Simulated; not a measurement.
# N5Er9In3F4P2, a composed functional: a self-consistent calculation at fixed positions

Program: an electronic-structure code (development build), plane waves with its own PAW datasets. The cell is a stack of two films. It was generated, and needn't be a real material.

## Input

Lengths are in Å, energies in eV and positions fractional. Keys for the starting density, mixing and convergence are left out.

```yaml
crystal:
  lattice:
    - [4.912351, -0.042275, 0.018383]
    - [0.043378, -5.116133, 0.051425]
    - [0.0723, -0.197114, 19.367788]
  atoms:
    - { symbol: "N", position: [0.476587, 0.997892, 0.058711] }
    - { symbol: "N", position: [0.50234, 0.953143, 0.299162] }
    - { symbol: "N", position: [0.48657, 0.945199, 0.528313] }
    - { symbol: Er, position: [0.521206, 0.519769, 0.057961] }
    - { symbol: Er, position: [0.459782, 0.441184, 0.310019] }
    - { symbol: Er, position: [0.522922, 0.472093, 0.541796] }
    - { symbol: Er, position: [0.999885, 0.987065, 0.062482] }
    - { symbol: Er, position: [0.001222, 0.982357, 0.298352] }
    - { symbol: Er, position: [0.002241, 0.015341, 0.541614] }
    - { symbol: Er, position: [0.51522, 0.977688, 0.1807] }
    - { symbol: Er, position: [0.509806, 0.975085, 0.418621] }
    - { symbol: Er, position: [0.481969, 0.953982, 0.656778] }
    - { symbol: In, position: [0.011866, 0.45659, 0.184053] }
    - { symbol: In, position: [0.985867, 0.467043, 0.410872] }
    - { symbol: In, position: [0.003333, 0.451316, 0.657768] }
    - { symbol: F, position: [0.045595, 0.658108, 0.744948] }
    - { symbol: F, position: [0.499011, 0.096553, 0.80453] }
    - { symbol: F, position: [0.055864, 0.725547, 0.937124] }
    - { symbol: F, position: [0.547052, 0.430787, 0.85162] }
    - { symbol: P, position: [0.107883, 0.002524, 0.924369] }
    - { symbol: P, position: [0.605829, 0.166592, 0.863347] }
    - { symbol: "N", position: [0.902739, 0.13466, 0.882531] }
    - { symbol: "N", position: [0.429057, 0.052857, 0.914552] }
kpoints:
  mp_grid: { grid: [4, 4, 1], shift: [0.0, 0.0, 0.5] }
magnetization:
  spin_polarized: false
scf:
  occupations: { method: fermi_dirac, width: 0.0325 }
  lower_state_search: "off"
hamiltonian:
  pseudopotentials: { kind: paw }
  xc:
    exchange: { pbe: { weight: 1.0, kappa: 0.479, mu: 0.2781 } }
    correlation: pbe
basis:
  ecutwfc: 420
```

## Result

- Free energy: -132818.0832 eV per cell, -5774.6993 eV per atom (its zero depends on the PAW datasets)
- Energy extrapolated to zero smearing: -132817.6547 eV per cell
- Valence electrons: 300
- k-points at the start of the run: 10
- Spin: not polarised

Electrons near each atom are the smooth valence density's integral over a sphere (radii in Å: N 1.02, Er 1.40, In 1.40, F 0.96, P 1.39). The spheres may overlap, only waves up to 11 Å⁻¹ are summed, and the values aren't ionic charges.

| Atom | Electrons |
|---|---|
| N 1 | 4.68 |
| N 2 | 4.80 |
| N 3 | 4.82 |
| Er 4 | 19.96 |
| Er 5 | 20.05 |
| Er 6 | 20.03 |
| Er 7 | 20.09 |
| Er 8 | 20.06 |
| Er 9 | 20.06 |
| Er 10 | 20.11 |
| Er 11 | 20.23 |
| Er 12 | 19.97 |
| In 13 | 11.51 |
| In 14 | 11.56 |
| In 15 | 11.57 |
| F 16 | 6.66 |
| F 17 | 7.09 |
| F 18 | 6.91 |
| F 19 | 7.01 |
| P 20 | 8.89 |
| P 21 | 13.11 |
| N 22 | 5.68 |
| N 23 | 5.61 |

Long-wave Fourier components of the smooth valence density, as its integral over the cell times exp(-iG·r), in electrons:

| h k l | d, Å | Re | Im |
|---|---|---|---|
| 0 0 1 | 19.364 | -24.2 | -37.8 |
| 0 0 2 | 9.682 | 15.3 | -19.7 |
| 0 0 3 | 6.455 | 10.7 | 9.63 |
| 0 1 0 | 5.115 | 45.7 | -2.81 |
| 0 1 1 | 4.970 | -0.52 | -4.61 |
| 0 1 -1 | 4.921 | -1.59 | 11.8 |
| 1 0 0 | 4.912 | -36.5 | -1.86 |
| 0 0 4 | 4.841 | -14.2 | -37.6 |
| 1 0 1 | 4.769 | 9.40 | 5.13 |
| 1 0 -1 | 4.753 | 10.3 | -4.78 |
| 0 1 2 | 4.561 | 15.0 | 0.20 |
| 0 1 -2 | 4.485 | -9.63 | 7.29 |
| 1 0 2 | 4.393 | 1.96 | 5.61 |
| 1 0 -2 | 4.368 | 0.25 | 4.80 |

This state isn't known to be the ground state.
